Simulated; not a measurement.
# F4Be2Rb, PBE: a self-consistent calculation at fixed positions

Program: an electronic-structure code (development build), plane waves with its own PAW datasets. The cell is a crystal's, with a point defect. It was generated, and needn't be a real material.

## Input

Lengths are in Å, energies in eV and positions fractional. Keys for the starting density, mixing and convergence are left out.

```yaml
crystal:
  lattice:
    - [3.987671, 2.360762, -0.016485]
    - [4.021182, -2.354871, -0.016316]
    - [0.132322, -0.034103, -6.146623]
  atoms:
    - { symbol: F, position: [0.316109, 0.323744, 0.214867] }
    - { symbol: F, position: [0.61194, 0.917086, 0.458511] }
    - { symbol: Be, position: [0.718491, 0.572727, 0.581526] }
    - { symbol: F, position: [0.650895, 0.699973, 0.809186] }
    - { symbol: F, position: [0.99894, 0.395329, 0.528956] }
    - { symbol: Be, position: [0.387021, 0.263207, 0.448454] }
    - { symbol: Rb, position: [0.974608, 0.013363, 0.978262] }
kpoints:
  mp_grid: { grid: [5, 5, 3], shift: [0.5, 0.5, 0.0] }
magnetization:
  spin_polarized: false
scf:
  occupations: { method: fermi_dirac }
  lower_state_search: "off"
hamiltonian:
  pseudopotentials: { kind: paw }
  xc: pbe
basis:
  ecutwfc: 420
```

## Result

- Free energy: -6691.2829 eV per cell, -955.8976 eV per atom (its zero depends on the PAW datasets)
- Energy extrapolated to zero smearing: -6691.2566 eV per cell
- Valence electrons: 41
- k-points at the start of the run: 38
- Spin: not polarised

Electrons near each atom are the smooth valence density's integral over a sphere (radii in Å: F 0.96, Be 1.31, Rb 1.40). The spheres may overlap, only waves up to 11 Å⁻¹ are summed, and the values aren't ionic charges.

| Atom | Electrons |
|---|---|
| F 1 | 6.78 |
| F 2 | 6.85 |
| Be 3 | 7.32 |
| F 4 | 6.77 |
| F 5 | 6.94 |
| Be 6 | 5.35 |
| Rb 7 | 7.45 |

Long-wave Fourier components of the smooth valence density, as its integral over the cell times exp(-iG·r), in electrons:

| h k l | d, Å | Re | Im |
|---|---|---|---|
| 0 0 1 | 6.146 | -4.42 | 0.40 |
| 0 1 0 | 4.074 | 0.46 | -1.28 |
| 1 0 0 | 4.052 | -0.05 | 4.62 |
| 1 1 0 | 4.003 | -13.6 | -2.57 |
| 0 1 1 | 3.424 | -5.45 | 0.63 |
| 1 0 1 | 3.396 | -7.17 | -0.50 |
| 1 1 1 | 3.394 | 23.3 | 3.95 |
| 1 0 -1 | 3.370 | 11.4 | -4.59 |
| 0 1 -1 | 3.368 | 12.9 | 2.40 |
| 1 1 -1 | 3.316 | 2.83 | 0.37 |
| 0 0 2 | 3.073 | 5.64 | 3.18 |
| 0 1 2 | 2.475 | -0.98 | 3.90 |
| 1 1 2 | 2.468 | 2.42 | -3.15 |
| 1 0 2 | 2.458 | 2.05 | 0.47 |

This state isn't known to be the ground state.
